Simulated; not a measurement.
# P4Cu2Y2, PBE: a self-consistent calculation at fixed positions

Program: an electronic-structure code (development build), plane waves with its own PAW datasets. The cell is strained, with displaced atoms. It was generated, and needn't be a real material.

## Input

Lengths are in Å, energies in eV and positions fractional. Keys for the starting density, mixing and convergence are left out.

```yaml
crystal:
  lattice:
    - [2.670985, 2.699026, 0.008421]
    - [2.67236, -2.700387, -0.000487]
    - [-0.014538, -0.016149, -9.794818]
  atoms:
    - { symbol: P, position: [0.208253, 0.319222, 0.992374] }
    - { symbol: P, position: [0.751731, 0.673625, 0.978353] }
    - { symbol: Cu, position: [0.277382, 0.25266, 0.516866] }
    - { symbol: Cu, position: [0.691027, 0.761365, 0.488042] }
    - { symbol: "Y", position: [0.251524, 0.738222, 0.751223] }
    - { symbol: "Y", position: [0.740225, 0.215112, 0.238109] }
    - { symbol: P, position: [0.286624, 0.686537, 0.369818] }
    - { symbol: P, position: [0.736892, 0.26226, 0.678195] }
kpoints:
  mp_grid: { grid: [5, 5, 2], shift: [0.0, 0.5, 0.5] }
magnetization:
  spin_polarized: false
scf:
  occupations: { method: fermi_dirac }
  lower_state_search: "off"
hamiltonian:
  pseudopotentials: { kind: paw }
  xc: pbe
basis:
  ecutwfc: 420
```

## Result

- Free energy: -23975.9078 eV per cell, -2996.9885 eV per atom (its zero depends on the PAW datasets)
- Energy extrapolated to zero smearing: -23975.8904 eV per cell
- Valence electrons: 80
- k-points at the start of the run: 25
- Spin: not polarised

Electrons near each atom are the smooth valence density's integral over a sphere (radii in Å: P 1.39, Cu 1.40, Y 1.40). The spheres may overlap, only waves up to 11 Å⁻¹ are summed, and the values aren't ionic charges.

| Atom | Electrons |
|---|---|
| P 1 | 4.55 |
| P 2 | 4.58 |
| Cu 3 | 18.96 |
| Cu 4 | 19.12 |
| Y 5 | 9.03 |
| Y 6 | 8.81 |
| P 7 | 5.30 |
| P 8 | 4.72 |

Long-wave Fourier components of the smooth valence density, as its integral over the cell times exp(-iG·r), in electrons:

| h k l | d, Å | Re | Im |
|---|---|---|---|
| 0 0 1 | 9.795 | -32.0 | 2.24 |
| 0 0 2 | 4.897 | 21.8 | -0.09 |
| 0 1 0 | 3.799 | -1.78 | -0.09 |
| 1 0 0 | 3.797 | -9.15 | -0.79 |
| 1 0 -1 | 3.546 | -1.48 | 1.09 |
| 0 1 1 | 3.542 | -7.79 | -2.51 |
| 0 1 -1 | 3.542 | 3.65 | 0.65 |
| 1 0 1 | 3.535 | 20.3 | 2.56 |
| 0 0 3 | 3.265 | -22.8 | 0.31 |
| 1 0 -2 | 3.007 | -5.35 | -1.00 |
| 0 1 2 | 3.002 | -10.7 | 0.00 |
| 0 1 -2 | 3.001 | 8.12 | 1.64 |
| 1 0 2 | 2.994 | -8.09 | -1.99 |
| 1 -1 0 | 2.700 | 16.9 | 5.80 |

This state isn't known to be the ground state.
